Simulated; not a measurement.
# Al16As15, PBE: a self-consistent calculation at fixed positions

Program: an electronic-structure code (development build), plane waves with its own PAW datasets. The cell is a crystal's, with a point defect. It was generated, and needn't be a real material.

## Input

Lengths are in Å, energies in eV and positions fractional. Keys for the starting density, mixing and convergence are left out.

```yaml
crystal:
  lattice:
    - [-5.61806154, 5.61806154, 5.61806154]
    - [5.61806154, -5.61806154, 5.61806154]
    - [5.61806154, 5.61806154, -5.61806154]
  atoms:
    - { symbol: Al, position: [0.0, 0.0, 0.014102082], spin: 0.25 }
    - { symbol: Al, position: [0.0, 0.264102082, 0.75], spin: 0.25 }
    - { symbol: Al, position: [0.0, 0.5, 0.5] }
    - { symbol: Al, position: [0.0, 0.75, 0.25] }
    - { symbol: Al, position: [0.264102082, 0.0, 0.75], spin: 0.25 }
    - { symbol: Al, position: [0.25, 0.25, 0.5] }
    - { symbol: Al, position: [0.25, 0.5, 0.25] }
    - { symbol: Al, position: [0.25, 0.75, 0.0] }
    - { symbol: Al, position: [0.5, 0.0, 0.5] }
    - { symbol: Al, position: [0.5, 0.25, 0.25] }
    - { symbol: Al, position: [0.5, 0.5, 0.0] }
    - { symbol: Al, position: [0.5, 0.75, 0.75] }
    - { symbol: Al, position: [0.75, 0.0, 0.25] }
    - { symbol: Al, position: [0.75, 0.25, 0.0] }
    - { symbol: Al, position: [0.75, 0.5, 0.75] }
    - { symbol: Al, position: [0.735897918, 0.735897918, 0.485897918], spin: 0.25 }
    - { symbol: As, position: [0.25, 0.25, 0.25] }
    - { symbol: As, position: [0.25, 0.5, 0.0] }
    - { symbol: As, position: [0.25, 0.75, 0.75] }
    - { symbol: As, position: [0.25, 0.0, 0.5] }
    - { symbol: As, position: [0.5, 0.25, 0.0] }
    - { symbol: As, position: [0.5, 0.5, 0.75] }
    - { symbol: As, position: [0.5, 0.75, 0.5] }
    - { symbol: As, position: [0.5, 0.0, 0.25] }
    - { symbol: As, position: [0.75, 0.25, 0.75] }
    - { symbol: As, position: [0.75, 0.5, 0.5] }
    - { symbol: As, position: [0.75, 0.75, 0.25] }
    - { symbol: As, position: [0.75, 0.0, 0.0] }
    - { symbol: As, position: [0.0, 0.25, 0.5] }
    - { symbol: As, position: [0.0, 0.5, 0.25] }
    - { symbol: As, position: [0.0, 0.75, 0.0] }
kpoints:
  mp_grid: { grid: [3, 3, 3], shift: [0.0, 0.0, 0.0] }
magnetization:
  spin_polarized: true
scf:
  occupations: { method: gaussian, width: 0.0975 }
hamiltonian:
  pseudopotentials: { kind: paw }
  xc: pbe
basis:
  ecutwfc: 420
total_charge: 2
```

## Result

- Free energy: -81466.7802 eV per cell, -2627.9607 eV per atom (its zero depends on the PAW datasets)
- Energy extrapolated to zero smearing: -81466.7781 eV per cell
- Valence electrons: 271
- k-points at the start of the run: 4
- Spin: collinear

Electrons near each atom are the smooth valence density's integral over a sphere (radii in Å: Al 1.40, As 1.40). The spheres may overlap, only waves up to 11 Å⁻¹ are summed, and the values aren't ionic charges. The spin moments are the program's own, from other spheres that don't overlap.

| Atom | Electrons | Spin moment, μB |
|---|---|---|
| Al 1 | 2.09 | 0.03 |
| Al 2 | 2.09 | 0.03 |
| Al 3 | 2.23 | 0.00 |
| Al 4 | 2.23 | 0.00 |
| Al 5 | 2.09 | 0.03 |
| Al 6 | 2.23 | 0.00 |
| Al 7 | 2.23 | 0.00 |
| Al 8 | 2.23 | 0.00 |
| Al 9 | 2.23 | 0.00 |
| Al 10 | 2.23 | 0.00 |
| Al 11 | 2.23 | 0.00 |
| Al 12 | 2.23 | 0.00 |
| Al 13 | 2.23 | 0.00 |
| Al 14 | 2.23 | 0.00 |
| Al 15 | 2.23 | 0.00 |
| Al 16 | 2.09 | 0.03 |
| As 17 | 14.33 | 0.01 |
| As 18 | 14.33 | 0.01 |
| As 19 | 14.33 | 0.01 |
| As 20 | 14.33 | 0.01 |
| As 21 | 14.33 | 0.01 |
| As 22 | 14.32 | 0.01 |
| As 23 | 14.33 | 0.01 |
| As 24 | 14.32 | 0.01 |
| As 25 | 14.33 | 0.01 |
| As 26 | 14.33 | 0.01 |
| As 27 | 14.33 | 0.01 |
| As 28 | 14.33 | 0.01 |
| As 29 | 14.33 | 0.01 |
| As 30 | 14.32 | 0.01 |
| As 31 | 14.33 | 0.01 |

Long-wave Fourier components of the smooth valence density, as its integral over the cell times exp(-iG·r), in electrons:

| h k l | d, Å | Re | Im |
|---|---|---|---|
| 0 0 1 | 7.945 | 0.00 | -14.6 |
| 0 1 0 | 7.945 | -14.6 | 0.00 |
| 0 1 -1 | 7.945 | 0.00 | 14.6 |
| 1 0 0 | 7.945 | -14.6 | 0.00 |
| 1 0 -1 | 7.945 | 0.00 | 14.6 |
| 1 -1 0 | 7.945 | -14.6 | 0.00 |
| 1 1 -1 | 5.618 | 0.00 | 13.9 |
| 1 -1 1 | 5.618 | 0.00 | -13.9 |
| 1 -1 -1 | 5.618 | 0.00 | 13.9 |
| 0 2 -1 | 4.587 | 0.17 | 12.9 |
| 1 1 -2 | 4.587 | 12.9 | 0.17 |
| 2 0 -1 | 4.587 | 0.17 | 12.9 |
| 2 -1 0 | 4.587 | -12.9 | 0.17 |
| 2 -1 -1 | 4.587 | 0.17 | 12.9 |

This state isn't known to be the ground state.
